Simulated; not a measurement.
# Cr2Se8P2, BLYP with spin-orbit coupling: a self-consistent calculation at fixed positions

Program: an electronic-structure code (development build), plane waves with its own PAW datasets. The cell is a known structure type with other elements put in, at an estimated volume. It was generated, and needn't be a real material.

## Input

Lengths are in Å, energies in eV and positions fractional. Keys for the starting density, mixing and convergence are left out.

```yaml
crystal:
  lattice:
    - [5.736022, 3.827532, 0.0]
    - [5.736022, -3.827532, 0.0]
    - [0.212567, 0.0, -6.475991]
  atoms:
    - { symbol: Cr, position: [0.5095, 0.4905, 0.0] }
    - { symbol: Se, position: [0.8878, 0.3728, 0.8548] }
    - { symbol: Se, position: [0.6272, 0.1122, 0.1452] }
    - { symbol: Se, position: [0.3656, 0.8468, 0.8066] }
    - { symbol: Se, position: [0.1532, 0.6344, 0.1934] }
    - { symbol: Se, position: [0.6595, 0.6099, 0.3007] }
    - { symbol: Se, position: [0.3901, 0.3405, 0.6993] }
    - { symbol: Cr, position: [0.0, 0.0, 0.0] }
    - { symbol: P, position: [0.5559, 0.0383, 0.8345] }
    - { symbol: P, position: [0.9617, 0.4441, 0.1655] }
    - { symbol: Se, position: [0.1251, 0.1419, 0.2993] }
    - { symbol: Se, position: [0.8581, 0.8749, 0.7007] }
kpoints:
  mp_grid: { grid: [3, 3, 3], shift: [0.5, 0.5, 0.0] }
magnetization:
  noncollinear: true
  spin_orbit: true
scf:
  occupations: { method: fermi_dirac }
hamiltonian:
  pseudopotentials: { kind: paw_fr }
  xc: blyp
basis:
  ecutwfc: 420
```

## Result

- Free energy: -52131.9044 eV per cell, -4344.3254 eV per atom (its zero depends on the PAW datasets)
- Energy extrapolated to zero smearing: -52131.6320 eV per cell
- Valence electrons: 166
- k-points at the start of the run: 10
- Spin: spinor wavefunctions, with every site's spin moment under 0.01 μB

Electrons near each atom are the smooth valence density's integral over a sphere (radii in Å: Cr 1.40, Se 1.40, P 1.39). The spheres may overlap, only waves up to 11 Å⁻¹ are summed, and the values aren't ionic charges.

| Atom | Electrons |
|---|---|
| Cr 1 | 13.32 |
| Se 2 | 15.14 |
| Se 3 | 15.14 |
| Se 4 | 15.14 |
| Se 5 | 15.14 |
| Se 6 | 15.15 |
| Se 7 | 15.15 |
| Cr 8 | 13.32 |
| P 9 | 5.34 |
| P 10 | 5.34 |
| Se 11 | 15.16 |
| Se 12 | 15.16 |

Long-wave Fourier components of the smooth valence density, as its integral over the cell times exp(-iG·r), in electrons:

| h k l | d, Å | Re | Im |
|---|---|---|---|
| 0 0 1 | 6.476 | 39.1 | 0.00 |
| 1 0 0 | 6.367 | 0.10 | 4.10 |
| 0 1 0 | 6.367 | 0.10 | -4.10 |
| 1 1 0 | 5.733 | 16.8 | 0.00 |
| 1 0 1 | 4.582 | -0.39 | -4.82 |
| 0 1 1 | 4.582 | -0.39 | 4.82 |
| 0 1 -1 | 4.499 | 0.79 | -13.2 |
| 1 0 -1 | 4.499 | 0.79 | 13.2 |
| 1 1 1 | 4.364 | 15.3 | 0.00 |
| 1 1 -1 | 4.224 | 30.5 | 0.00 |
| 1 -1 0 | 3.828 | 15.5 | -0.47 |
| 1 2 0 | 3.420 | -0.34 | 15.0 |
| 2 1 0 | 3.420 | -0.34 | -15.0 |
| 1 -1 1 | 3.295 | -18.1 | 2.80 |

A later search on this cell and these settings reached a lower state, so the state above isn't the ground state.
